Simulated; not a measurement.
# SeO2Nb2, PBE +U with spin-orbit coupling: a self-consistent calculation at fixed positions

Program: an electronic-structure code (development build), plane waves with its own PAW datasets. The cell is a known structure type with other elements put in, then strained and with its atoms displaced. It was generated, and needn't be a real material.

## Input

Lengths are in Å, energies in eV and positions fractional. Keys for the starting density, mixing and convergence are left out.

```yaml
crystal:
  lattice:
    - [3.411704, -0.009008, -0.025074]
    - [-1.713653, 3.165166, 0.025262]
    - [-0.044373, 0.026003, 6.201358]
  atoms:
    - { symbol: Se, position: [0.933463, 0.971184, 0.987367] }
    - { symbol: O, position: [0.308826, 0.691529, 0.609357] }
    - { symbol: O, position: [0.667245, 0.316687, 0.401822] }
    - { symbol: Nb, position: [0.371718, 0.697593, 0.291276], spin: 1, spin_axis: [-0.00716, 0.00419, 0.99997] }
    - { symbol: Nb, position: [0.657371, 0.320318, 0.684601], spin: 1, spin_axis: [-0.00716, 0.00419, 0.99997] }
kpoints:
  mp_grid: { grid: [6, 6, 3], shift: [0.0, 0.5, 0.5] }
magnetization:
  noncollinear: true
  spin_orbit: true
scf:
  occupations: { method: cold, width: 0.1316 }
hamiltonian:
  pseudopotentials: { kind: paw_fr }
  xc: pbe
  hubbard:
    projectors: all-electron-ortho-atomic
    sites: [{ species: Nb, l: d, u_eff: 1.33 }]
basis:
  ecutwfc: 420
```

## Result

- Free energy: -15708.1274 eV per cell, -3141.6255 eV per atom (its zero depends on the PAW datasets)
- Energy extrapolated to zero smearing: -15708.1278 eV per cell
- Valence electrons: 54
- k-points at the start of the run: 108
- Spin: spinor wavefunctions
- Total spin moment of the cell: about (-0.5, -1.2, 1.9) μB

Electrons near each atom are the smooth valence density's integral over a sphere (radii in Å: Se 1.40, O 0.95, Nb 1.40). The spheres may overlap, only waves up to 11 Å⁻¹ are summed, and the values aren't ionic charges. The spin moments are the program's own, under a smooth weight round each atom that overlaps its neighbours', so an atom can show some of a neighbour's spin and they needn't add up to the total.

| Atom | Electrons | Spin moment (x, y, z), μB |
|---|---|---|
| Se 1 | 15.34 | -0.01, -0.02, 0.03 |
| O 2 | 5.89 | -0.05, -0.12, 0.17 |
| O 3 | 5.99 | -0.06, -0.14, 0.21 |
| Nb 4 | 11.67 | -0.21, -0.49, 0.73 |
| Nb 5 | 12.19 | -0.13, -0.31, 0.47 |

Eigenvalues of the Hubbard occupation matrices (spin and orbital together):

- Nb 4 4d: 0.19 0.20 0.24 0.27 0.28 0.31 0.33 0.37 0.85 0.87
- Nb 5 4d: 0.22 0.29 0.29 0.31 0.32 0.34 0.35 0.37 0.51 0.79

Long-wave Fourier components of the smooth valence density, as its integral over the cell times exp(-iG·r), in electrons:

| h k l | d, Å | Re | Im |
|---|---|---|---|
| 0 0 1 | 6.201 | -1.59 | 0.91 |
| 0 1 0 | 3.161 | 2.24 | 2.49 |
| 0 0 2 | 3.100 | 2.57 | -0.05 |
| 1 -1 0 | 3.008 | -1.99 | 2.22 |
| 1 0 0 | 2.996 | -2.25 | 4.92 |
| 0 1 1 | 2.825 | 20.6 | 3.07 |
| 0 1 -1 | 2.807 | 8.35 | 2.38 |
| 1 -1 -1 | 2.725 | 10.2 | 3.65 |
| 1 0 -1 | 2.707 | 19.0 | 1.31 |
| 1 -1 1 | 2.689 | 21.9 | 3.66 |
| 1 0 1 | 2.688 | 9.90 | 5.31 |
| 0 1 2 | 2.222 | 11.0 | 2.05 |
| 0 1 -2 | 2.204 | 9.41 | -1.76 |
| 1 -1 -2 | 2.177 | 10.5 | -1.91 |

This state isn't known to be the ground state.
